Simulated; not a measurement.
# Ru3Zr3, a composed functional: a self-consistent calculation at fixed positions

Program: an electronic-structure code (development build), plane waves with its own PAW datasets. The cell is a slab in vacuum. It was generated, and needn't be a real material.

## Input

Lengths are in Å, energies in eV and positions fractional. Keys for the starting density, mixing and convergence are left out.

```yaml
crystal:
  lattice:
    - [4.447736, 0.0, 0.0]
    - [2.16342, -3.917986, 0.0]
    - [0.0, 0.0, 21.58783827]
  atoms:
    - { symbol: Ru, position: [0.456496, 0.422289, 0.39374021] }
    - { symbol: Ru, position: [0.080833, 0.099598, 0.47119123] }
    - { symbol: Ru, position: [0.696575, 0.797153, 0.5515145] }
    - { symbol: Zr, position: [0.725393, 0.774492, 0.43134545] }
    - { symbol: Zr, position: [0.400641, 0.424836, 0.5197744] }
    - { symbol: Zr, position: [0.032033, 0.165809, 0.60625979] }
kpoints:
  mp_grid: { grid: [5, 5, 1], shift: [0.5, 0.0, 0.0] }
magnetization:
  spin_polarized: false
scf:
  occupations: { method: fermi_dirac }
  lower_state_search: "off"
hamiltonian:
  pseudopotentials: { kind: paw }
  xc: { exchange: { rpbe: 0.64, pbe: 0.36 }, correlation: lyp }
efield:
  axis: 3
  dipole_correction: true
  amplitude: 0.295
basis:
  ecutwfc: 420
```

## Result

- Free energy: -30201.1054 eV per cell, -5033.5176 eV per atom (its zero depends on the PAW datasets)
- Energy extrapolated to zero smearing: -30201.0447 eV per cell
- Valence electrons: 84
- k-points at the start of the run: 13
- Spin: not polarised

Electrons near each atom are the smooth valence density's integral over a sphere (radii in Å: Ru 1.40, Zr 1.40). The spheres may overlap, only waves up to 11 Å⁻¹ are summed, and the values aren't ionic charges.

| Atom | Electrons |
|---|---|
| Ru 1 | 15.16 |
| Ru 2 | 15.29 |
| Ru 3 | 15.41 |
| Zr 4 | 10.39 |
| Zr 5 | 10.38 |
| Zr 6 | 9.95 |

Long-wave Fourier components of the smooth valence density, as its integral over the cell times exp(-iG·r), in electrons:

| h k l | d, Å | Re | Im |
|---|---|---|---|
| 0 0 1 | 21.588 | -74.7 | -3.86 |
| 0 0 2 | 10.794 | 51.1 | 5.97 |
| 0 0 3 | 7.196 | -22.9 | -5.41 |
| 0 0 4 | 5.397 | 0.34 | 2.51 |
| 0 0 5 | 4.318 | 11.2 | 1.36 |
| 0 1 0 | 3.918 | 0.75 | -3.55 |
| 1 0 0 | 3.894 | -5.04 | 3.81 |
| 0 1 1 | 3.855 | -2.55 | 8.86 |
| 0 1 -1 | 3.855 | -0.97 | -4.58 |
| 1 1 0 | 3.842 | -0.03 | -3.31 |
| 1 0 1 | 3.832 | 1.97 | 4.39 |
| 1 0 -1 | 3.832 | 5.87 | -11.6 |
| 1 1 1 | 3.783 | 7.65 | -1.44 |
| 1 1 -1 | 3.783 | -5.43 | 8.19 |

This state isn't known to be the ground state.
